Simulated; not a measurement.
# Ba2I2F2, r2SCAN: a self-consistent calculation at fixed positions

Program: an electronic-structure code (development build), plane waves with its own PAW datasets. The cell is disordered. It was generated, and needn't be a real material.

## Input

Lengths are in Å, energies in eV and positions fractional. Keys for the starting density, mixing and convergence are left out.

```yaml
crystal:
  lattice:
    - [6.67631, 0.42005, 0.473535]
    - [0.473197, 5.51708, 0.261817]
    - [-0.190104, -0.36536, 5.347807]
  atoms:
    - { symbol: Ba, position: [0.469574, 0.229208, 0.326851] }
    - { symbol: Ba, position: [0.038118, 0.808525, 0.221346] }
    - { symbol: I, position: [0.656433, 0.552526, 0.825354] }
    - { symbol: I, position: [0.09058, 0.289353, 0.809859] }
    - { symbol: F, position: [0.618139, 0.699724, 0.271788] }
    - { symbol: F, position: [0.700541, 0.993191, 0.870661] }
kpoints:
  mp_grid: { grid: [3, 4, 4], shift: [0.0, 0.0, 0.5] }
magnetization:
  spin_polarized: false
scf:
  occupations: { method: fermi_dirac, width: 0.0697 }
  lower_state_search: "off"
hamiltonian:
  pseudopotentials: { kind: paw }
  xc: r2scan
basis:
  ecutwfc: 500
```

## Result

- Free energy: -28609.9222 eV per cell, -4768.3204 eV per atom (its zero depends on the PAW datasets)
- Energy extrapolated to zero smearing: -28609.9048 eV per cell
- Valence electrons: 68
- k-points at the start of the run: 24
- Spin: not polarised

Electrons near each atom are the smooth valence density's integral over a sphere (radii in Å: Ba 1.40, I 1.40, F 0.96). The spheres may overlap, only waves up to 11 Å⁻¹ are summed, and the values aren't ionic charges.

| Atom | Electrons |
|---|---|
| Ba 1 | 7.29 |
| Ba 2 | 7.26 |
| I 3 | 15.14 |
| I 4 | 15.14 |
| F 5 | 6.69 |
| F 6 | 6.67 |

Long-wave Fourier components of the smooth valence density, as the integral over the cell of the density times exp(-iG·r), in electrons:

| h k l | d, Å | Re | Im |
|---|---|---|---|
| 1 0 0 | 6.626 | -3.16 | 12.5 |
| 0 1 0 | 5.478 | -9.28 | -3.14 |
| 0 0 1 | 5.359 | 13.6 | 12.1 |
| 1 1 0 | 4.576 | -9.79 | -11.6 |
| 1 0 1 | 4.239 | -1.87 | 12.5 |
| 1 0 -1 | 4.097 | 8.59 | -0.35 |
| 1 -1 0 | 3.939 | 18.6 | 3.22 |
| 0 1 -1 | 3.887 | -15.1 | 8.86 |
| 0 1 1 | 3.777 | 11.5 | -8.93 |
| 1 1 1 | 3.480 | 13.0 | -9.69 |
| 1 1 -1 | 3.480 | -16.3 | 0.83 |
| 2 0 0 | 3.313 | 3.43 | -29.7 |
| 1 -1 1 | 3.238 | -8.83 | 9.36 |
| 1 -1 -1 | 3.113 | 14.7 | 1.40 |

This state isn't known to be the ground state.
